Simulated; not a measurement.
# Te4Ti4, a composed functional: a self-consistent calculation at fixed positions

Program: an electronic-structure code (development build), plane waves with its own PAW datasets. The cell is a slab in vacuum. It was generated, and needn't be a real material.

## Input

Lengths are in Å, energies in eV and positions fractional. Keys for the starting density, mixing and convergence are left out.

```yaml
crystal:
  lattice:
    - [3.91264, 0.0, 0.0]
    - [-1.862324, 7.437876, 0.0]
    - [0.0, 0.0, 21.70658622]
  atoms:
    - { symbol: Te, position: [0.635294, 0.097858, 0.46848557] }
    - { symbol: Te, position: [0.008874, 0.866325, 0.60841378] }
    - { symbol: Te, position: [0.924522, 0.629437, 0.44320966] }
    - { symbol: Te, position: [0.309227, 0.402874, 0.58545188] }
    - { symbol: Ti, position: [0.092774, 0.94858, 0.39158622] }
    - { symbol: Ti, position: [0.504729, 0.746387, 0.525123] }
    - { symbol: Ti, position: [0.291396, 0.352117, 0.45543327] }
    - { symbol: Ti, position: [0.67776, 0.143432, 0.5965484] }
kpoints:
  mp_grid: { grid: [5, 3, 1], shift: [0.5, 0.0, 0.0] }
magnetization:
  spin_polarized: false
scf:
  occupations: { method: gaussian, width: 0.206 }
  lower_state_search: "off"
hamiltonian:
  pseudopotentials: { kind: paw }
  xc: { exchange: r2scan, correlation: pbe }
efield:
  axis: 3
  dipole_correction: true
basis:
  ecutwfc: 500
```

## Result

- Free energy: -37995.6360 eV per cell, -4749.4545 eV per atom (its zero depends on the PAW datasets)
- Energy extrapolated to zero smearing: -37995.5155 eV per cell
- Valence electrons: 112
- k-points at the start of the run: 8
- Spin: not polarised

Electrons near each atom are the smooth valence density's integral over a sphere (radii in Å: Te 1.40, Ti 1.40). The spheres may overlap, only waves up to 11 Å⁻¹ are summed, and the values aren't ionic charges.

| Atom | Electrons |
|---|---|
| Te 1 | 14.34 |
| Te 2 | 14.24 |
| Te 3 | 14.34 |
| Te 4 | 14.24 |
| Ti 5 | 10.63 |
| Ti 6 | 10.76 |
| Ti 7 | 10.73 |
| Ti 8 | 10.68 |

Long-wave Fourier components of the smooth valence density, as its integral over the cell times exp(-iG·r), in electrons:

| h k l | d, Å | Re | Im |
|---|---|---|---|
| 0 0 1 | 21.707 | -98.2 | 7.31 |
| 0 0 2 | 10.853 | 63.0 | -9.49 |
| 0 1 0 | 7.438 | 9.86 | 1.83 |
| 0 0 3 | 7.236 | -21.0 | 4.26 |
| 0 1 1 | 7.036 | -4.27 | -0.73 |
| 0 1 -1 | 7.036 | -8.77 | -1.25 |
| 0 1 2 | 6.135 | -4.85 | -1.32 |
| 0 1 -2 | 6.135 | 2.17 | -0.30 |
| 0 0 4 | 5.427 | -12.4 | 6.69 |
| 0 1 3 | 5.186 | 11.6 | 2.73 |
| 0 1 -3 | 5.186 | 5.82 | 1.20 |
| 0 1 4 | 4.384 | -11.0 | -2.33 |
| 0 1 -4 | 4.384 | -11.0 | -0.17 |
| 0 0 5 | 4.341 | 28.5 | -18.9 |

This state isn't known to be the ground state.
